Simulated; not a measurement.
# F6PtNaH6, PBE: a self-consistent calculation at fixed positions

Program: an electronic-structure code (development build), plane waves with its own PAW datasets. The cell is a crystal's, with a point defect. It was generated, and needn't be a real material.

## Input

Lengths are in Å, energies in eV and positions fractional. Keys for the starting density, mixing and convergence are left out.

```yaml
crystal:
  lattice:
    - [3.237264, 5.192521, 0.106153]
    - [-2.869354, 4.980108, 0.133292]
    - [-0.022131, 0.112733, 4.748522]
  atoms:
    - { symbol: F, position: [0.291116, 0.720223, 0.262342] }
    - { symbol: F, position: [0.950171, 0.322648, 0.238078] }
    - { symbol: F, position: [0.726954, 0.967055, 0.271946] }
    - { symbol: F, position: [0.704462, 0.28045, 0.749764] }
    - { symbol: F, position: [0.023589, 0.709674, 0.731095] }
    - { symbol: F, position: [0.264329, 0.016189, 0.739056] }
    - { symbol: Pt, position: [0.996516, 0.997919, 0.008349] }
    - { symbol: Na, position: [0.653862, 0.685041, 0.006332] }
    - { symbol: H, position: [0.35416, 0.800461, 0.401251] }
    - { symbol: H, position: [0.854664, 0.351749, 0.387296] }
    - { symbol: H, position: [0.786923, 0.856314, 0.411043] }
    - { symbol: H, position: [0.662209, 0.185687, 0.602399] }
    - { symbol: H, position: [0.138818, 0.654305, 0.587422] }
    - { symbol: H, position: [0.188536, 0.155267, 0.604206] }
kpoints:
  mp_grid: { grid: [4, 4, 4], shift: [0.5, 0.5, 0.5] }
magnetization:
  spin_polarized: false
scf:
  occupations: { method: fermi_dirac }
  lower_state_search: "off"
hamiltonian:
  pseudopotentials: { kind: paw }
  xc: pbe
basis:
  ecutwfc: 420
```

## Result

- Free energy: -18944.2722 eV per cell, -1353.1623 eV per atom (its zero depends on the PAW datasets)
- Energy extrapolated to zero smearing: -18944.2131 eV per cell
- Valence electrons: 75
- k-points at the start of the run: 32
- Spin: not polarised

Electrons near each atom are the smooth valence density's integral over a sphere (radii in Å: F 0.96, Pt 1.40, Na 1.40, H 0.66). The spheres may overlap, only waves up to 11 Å⁻¹ are summed, and the values aren't ionic charges.

| Atom | Electrons |
|---|---|
| F 1 | 6.81 |
| F 2 | 6.92 |
| F 3 | 6.93 |
| F 4 | 6.80 |
| F 5 | 6.88 |
| F 6 | 6.86 |
| Pt 7 | 17.34 |
| Na 8 | 8.31 |
| H 9 | 0.93 |
| H 10 | 1.37 |
| H 11 | 1.44 |
| H 12 | 0.89 |
| H 13 | 1.19 |
| H 14 | 1.09 |

Long-wave Fourier components of the smooth valence density, as its integral over the cell times exp(-iG·r), in electrons:

| h k l | d, Å | Re | Im |
|---|---|---|---|
| 1 0 0 | 5.397 | 18.8 | 7.85 |
| 1 1 0 | 5.072 | 18.9 | -6.21 |
| 0 1 0 | 5.067 | 18.1 | 8.45 |
| 0 0 1 | 4.744 | 16.7 | -1.07 |
| 1 0 1 | 3.590 | 12.1 | 6.18 |
| 1 1 1 | 3.551 | 6.24 | -6.35 |
| 1 0 -1 | 3.537 | 4.55 | 6.37 |
| 0 1 1 | 3.523 | 11.5 | 5.63 |
| 0 1 -1 | 3.407 | 4.76 | 4.07 |
| 1 1 -1 | 3.385 | 10.4 | -7.44 |
| 2 1 0 | 3.051 | 4.21 | -0.17 |
| 1 -1 0 | 3.047 | 1.48 | 0.28 |
| 1 2 0 | 2.872 | 1.40 | 0.10 |
| 2 0 0 | 2.698 | -2.98 | -4.83 |

This state isn't known to be the ground state.
